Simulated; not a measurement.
# Tm2O3Pr, r2SCAN: a self-consistent calculation at fixed positions

Program: an electronic-structure code (development build), plane waves with its own PAW datasets. The cell is a known structure type with other elements put in, at an estimated volume. It was generated, and needn't be a real material.

## Input

Lengths are in Å, energies in eV and positions fractional. Keys for the starting density, mixing and convergence are left out.

```yaml
crystal:
  lattice:
    - [0.0, 4.895839, 0.0]
    - [5.262889, -2.447919, 0.0]
    - [0.0, 0.0, -3.841909]
  atoms:
    - { symbol: Tm, position: [0.6595, 0.319, 0.5] }
    - { symbol: Tm, position: [0.3405, 0.681, 0.5] }
    - { symbol: O, position: [0.5, 0.0, 0.0] }
    - { symbol: O, position: [0.8569, 0.7138, 0.5] }
    - { symbol: O, position: [0.1431, 0.2862, 0.5] }
    - { symbol: Pr, position: [0.0, 0.0, 0.0] }
kpoints:
  mp_grid: { grid: [4, 4, 5], shift: [0.0, 0.5, 0.0] }
magnetization:
  spin_polarized: false
scf:
  occupations: { method: methfessel_paxton, width: 0.0886 }
  lower_state_search: standard
hamiltonian:
  pseudopotentials: { kind: paw }
  xc: r2scan
basis:
  ecutwfc: 500
```

## Result

- Free energy: -34506.8789 eV per cell, -5751.1465 eV per atom (its zero depends on the PAW datasets)
- Energy extrapolated to zero smearing: -34506.8784 eV per cell
- Valence electrons: 77
- k-points at the start of the run: 18
- Spin: not polarised

Electrons near each atom are the smooth valence density's integral over a sphere (radii in Å: Tm 1.40, O 0.95, Pr 1.40). The spheres may overlap, only waves up to 11 Å⁻¹ are summed, and the values aren't ionic charges.

| Atom | Electrons |
|---|---|
| Tm 1 | 21.13 |
| Tm 2 | 21.13 |
| O 3 | 5.67 |
| O 4 | 5.75 |
| O 5 | 5.75 |
| Pr 6 | 10.46 |

Long-wave Fourier components of the smooth valence density, as its integral over the cell times exp(-iG·r), in electrons:

| h k l | d, Å | Re | Im |
|---|---|---|---|
| 0 1 0 | 5.263 | -4.16 | 0.00 |
| 1 0 0 | 4.439 | -10.5 | 0.00 |
| 1 -1 0 | 4.439 | -10.5 | 0.00 |
| 0 0 1 | 3.842 | -33.3 | 0.00 |
| 0 1 1 | 3.103 | 26.2 | 0.00 |
| 0 1 -1 | 3.103 | 26.2 | 0.00 |
| 1 0 1 | 2.905 | 12.2 | 0.00 |
| 1 0 -1 | 2.905 | 12.2 | 0.00 |
| 1 -1 1 | 2.905 | 12.2 | 0.00 |
| 1 -1 -1 | 2.905 | 12.2 | 0.00 |
| 1 1 0 | 2.852 | 23.4 | 0.00 |
| 1 -2 0 | 2.852 | 23.4 | 0.00 |
| 0 2 0 | 2.631 | -17.6 | 0.00 |
| 2 -1 0 | 2.448 | 43.5 | 0.00 |

This state isn't known to be the ground state.
